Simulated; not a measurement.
# Li4Si2O6, PBE: a self-consistent calculation at fixed positions

Program: an electronic-structure code (development build), plane waves with its own PAW datasets. The cell is strained, with displaced atoms. It was generated, and needn't be a real material.

## Input

Lengths are in Å, energies in eV and positions fractional. Keys for the starting density, mixing and convergence are left out.

```yaml
crystal:
  lattice:
    - [0.022982, 5.297187, 0.0292]
    - [4.5404, -2.628618, 0.050521]
    - [-0.064455, -0.02512, -4.640202]
  atoms:
    - { symbol: Li, position: [0.463451, 0.321903, 0.012081] }
    - { symbol: Li, position: [0.471258, 0.649468, 0.522144] }
    - { symbol: Li, position: [0.167357, 0.666048, 0.993811] }
    - { symbol: Li, position: [0.817236, 0.333561, 0.524366] }
    - { symbol: Si, position: [0.134607, 0.98959, 0.49764] }
    - { symbol: Si, position: [0.828504, 0.997656, 0.984638] }
    - { symbol: O, position: [0.458668, 0.275888, 0.609272] }
    - { symbol: O, position: [0.499348, 0.664055, 0.09412] }
    - { symbol: O, position: [0.156446, 0.72772, 0.550303] }
    - { symbol: O, position: [0.846469, 0.289421, 0.077154] }
    - { symbol: O, position: [0.127051, 0.0109, 0.147285] }
    - { symbol: O, position: [0.910225, 0.016665, 0.655925] }
kpoints:
  mp_grid: { grid: [4, 4, 4], shift: [0.5, 0.0, 0.0] }
magnetization:
  spin_polarized: false
scf:
  occupations: { method: fermi_dirac }
  lower_state_search: "off"
hamiltonian:
  pseudopotentials: { kind: paw }
  xc: pbe
basis:
  ecutwfc: 420
```

## Result

- Free energy: -5507.1301 eV per cell, -458.9275 eV per atom (its zero depends on the PAW datasets)
- Energy extrapolated to zero smearing: -5507.1301 eV per cell
- Valence electrons: 56
- k-points at the start of the run: 32
- Spin: not polarised

Electrons near each atom are the smooth valence density's integral over a sphere (radii in Å: Li 1.40, Si 1.40, O 0.95). The spheres may overlap, only waves up to 11 Å⁻¹ are summed, and the values aren't ionic charges.

| Atom | Electrons |
|---|---|
| Li 1 | 4.39 |
| Li 2 | 3.49 |
| Li 3 | 3.82 |
| Li 4 | 3.72 |
| Si 5 | 8.83 |
| Si 6 | 6.96 |
| O 7 | 5.84 |
| O 8 | 5.73 |
| O 9 | 6.00 |
| O 10 | 5.90 |
| O 11 | 5.98 |
| O 12 | 6.17 |

Long-wave Fourier components of the smooth valence density, as the integral over the cell of the density times exp(-iG·r), in electrons:

| h k l | d, Å | Re | Im |
|---|---|---|---|
| 0 0 1 | 4.639 | 0.21 | 0.47 |
| 1 0 0 | 4.595 | 3.53 | -3.12 |
| 1 -1 0 | 4.561 | 3.27 | -0.89 |
| 0 1 0 | 4.550 | 4.26 | -1.64 |
| 1 0 -1 | 3.304 | 0.41 | 3.19 |
| 0 1 -1 | 3.295 | -3.08 | -2.74 |
| 1 -1 1 | 3.260 | 2.11 | 6.37 |
| 1 -1 -1 | 3.244 | -0.26 | 5.09 |
| 1 0 1 | 3.227 | -1.98 | 3.13 |
| 0 1 1 | 3.204 | 0.30 | -0.41 |
| 2 -1 0 | 2.648 | -14.1 | -1.62 |
| 1 1 0 | 2.642 | 18.5 | -0.36 |
| 1 -2 0 | 2.623 | 14.0 | -0.96 |
| 1 1 -1 | 2.326 | 9.32 | -6.59 |

This state isn't known to be the ground state.
